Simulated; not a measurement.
# Tb4Ni4Pb2, PBE: a self-consistent calculation at fixed positions

Program: an electronic-structure code (development build), plane waves with its own PAW datasets. The cell is a known structure type with other elements put in, then strained and with its atoms displaced. It was generated, and needn't be a real material.

## Input

Lengths are in Å, energies in eV and positions fractional. Keys for the starting density, mixing and convergence are left out.

```yaml
crystal:
  lattice:
    - [7.519996, 0.157501, -0.148067]
    - [0.157501, 7.594972, -0.121025]
    - [-0.069386, -0.056714, 3.689357]
  atoms:
    - { symbol: Tb, position: [0.19207, 0.673396, 0.508206] }
    - { symbol: Tb, position: [0.310799, 0.164813, 0.457977] }
    - { symbol: Tb, position: [0.810786, 0.332421, 0.512336] }
    - { symbol: Tb, position: [0.658363, 0.831853, 0.460528] }
    - { symbol: Ni, position: [0.373627, 0.874711, 0.030804] }
    - { symbol: Ni, position: [0.133001, 0.352177, 0.003583] }
    - { symbol: Ni, position: [0.615388, 0.140837, 0.981276] }
    - { symbol: Ni, position: [0.877358, 0.644748, 0.003946] }
    - { symbol: Pb, position: [0.012798, 0.970559, 0.982502] }
    - { symbol: Pb, position: [0.504392, 0.496276, 0.993486] }
kpoints:
  mp_grid: { grid: [3, 3, 5], shift: [0.0, 0.0, 0.5] }
magnetization:
  spin_polarized: false
scf:
  occupations: { method: fermi_dirac }
  lower_state_search: "off"
hamiltonian:
  pseudopotentials: { kind: paw }
  xc: pbe
basis:
  ecutwfc: 420
```

## Result

- Free energy: -86929.9684 eV per cell, -8692.9968 eV per atom (its zero depends on the PAW datasets)
- Energy extrapolated to zero smearing: -86928.3253 eV per cell
- Valence electrons: 176
- k-points at the start of the run: 23
- Spin: not polarised

Electrons near each atom are the smooth valence density's integral over a sphere (radii in Å: Tb 1.40, Ni 1.38, Pb 1.40). The spheres may overlap, only waves up to 11 Å⁻¹ are summed, and the values aren't ionic charges.

| Atom | Electrons |
|---|---|
| Tb 1 | 16.95 |
| Tb 2 | 17.02 |
| Tb 3 | 16.90 |
| Tb 4 | 16.96 |
| Ni 5 | 17.66 |
| Ni 6 | 17.50 |
| Ni 7 | 17.52 |
| Ni 8 | 17.49 |
| Pb 9 | 12.17 |
| Pb 10 | 12.18 |

Long-wave Fourier components of the smooth valence density, as its integral over the cell times exp(-iG·r), in electrons:

| h k l | d, Å | Re | Im |
|---|---|---|---|
| 0 1 0 | 7.587 | 2.73 | 1.17 |
| 1 0 0 | 7.511 | -4.35 | -3.95 |
| 1 1 0 | 5.450 | -20.5 | -2.10 |
| 1 -1 0 | 5.232 | -20.0 | -5.25 |
| 0 2 0 | 3.794 | -21.4 | 4.16 |
| 2 0 0 | 3.756 | -16.4 | -4.44 |
| 0 0 1 | 3.686 | 24.6 | -5.54 |
| 1 2 0 | 3.443 | -2.53 | 0.21 |
| 2 1 0 | 3.422 | -8.08 | 2.63 |
| 1 0 -1 | 3.359 | 5.12 | -4.81 |
| 0 1 -1 | 3.355 | -2.06 | 3.58 |
| 1 -2 0 | 3.332 | -3.49 | -1.68 |
| 2 -1 0 | 3.313 | 14.2 | -5.83 |
| 0 1 1 | 3.277 | 4.44 | -4.18 |

This state isn't known to be the ground state.
